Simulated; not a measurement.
# Au2CdAl, r2SCAN: a self-consistent calculation at fixed positions

Program: an electronic-structure code (development build), plane waves with its own PAW datasets. The cell is a known structure type with other elements put in, then strained and with its atoms displaced. It was generated, and needn't be a real material.

## Input

Lengths are in Å, energies in eV and positions fractional. Keys for the starting density, mixing and convergence are left out.

```yaml
crystal:
  lattice:
    - [0.010384, 3.249631, 3.273454]
    - [3.285399, -0.009203, 3.293041]
    - [3.281192, 3.265011, -0.004997]
  atoms:
    - { symbol: Au, position: [0.24848, 0.25052, 0.24706] }
    - { symbol: Au, position: [0.750182, 0.765451, 0.729962] }
    - { symbol: Cd, position: [0.007342, 0.993997, 0.996932] }
    - { symbol: Al, position: [0.493161, 0.491105, 0.507373] }
kpoints:
  mp_grid: { grid: [5, 5, 5], shift: [0.0, 0.0, 0.0] }
magnetization:
  spin_polarized: false
scf:
  occupations: { method: tetrahedron }
  lower_state_search: "off"
hamiltonian:
  pseudopotentials: { kind: paw }
  xc: r2scan
basis:
  ecutwfc: 500
```

## Result

- Free energy: -35136.3101 eV per cell, -8784.0775 eV per atom (its zero depends on the PAW datasets)
- Valence electrons: 61
- k-points at the start of the run: 63
- Spin: not polarised

Electrons near each atom are the smooth valence density's integral over a sphere (radii in Å: Au 1.40, Cd 1.40, Al 1.40). The spheres may overlap, only waves up to 11 Å⁻¹ are summed, and the values aren't ionic charges.

| Atom | Electrons |
|---|---|
| Au 1 | 17.92 |
| Au 2 | 17.93 |
| Cd 3 | 18.86 |
| Al 4 | 1.93 |

Long-wave Fourier components of the smooth valence density, as its integral over the cell times exp(-iG·r), in electrons:

| h k l | d, Å | Re | Im |
|---|---|---|---|
| 0 1 0 | 3.795 | 15.7 | 0.45 |
| 0 0 1 | 3.788 | 12.9 | 0.24 |
| 1 1 1 | 3.780 | 14.4 | 0.11 |
| 1 0 0 | 3.764 | 14.5 | -0.75 |
| 1 1 0 | 3.286 | -10.3 | 1.13 |
| 0 1 1 | 3.278 | -10.4 | 0.26 |
| 1 0 1 | 3.262 | -10.2 | -2.32 |
| 1 2 1 | 2.326 | 28.5 | 0.10 |
| 0 1 -1 | 2.324 | 28.3 | -1.95 |
| 1 0 -1 | 2.316 | 28.3 | -1.91 |
| 1 1 2 | 2.314 | 28.3 | 2.05 |
| 1 -1 0 | 2.310 | 28.2 | 0.05 |
| 2 1 1 | 2.306 | 28.2 | 0.15 |
| 1 2 0 | 1.986 | 7.96 | 0.41 |

This state isn't known to be the ground state.
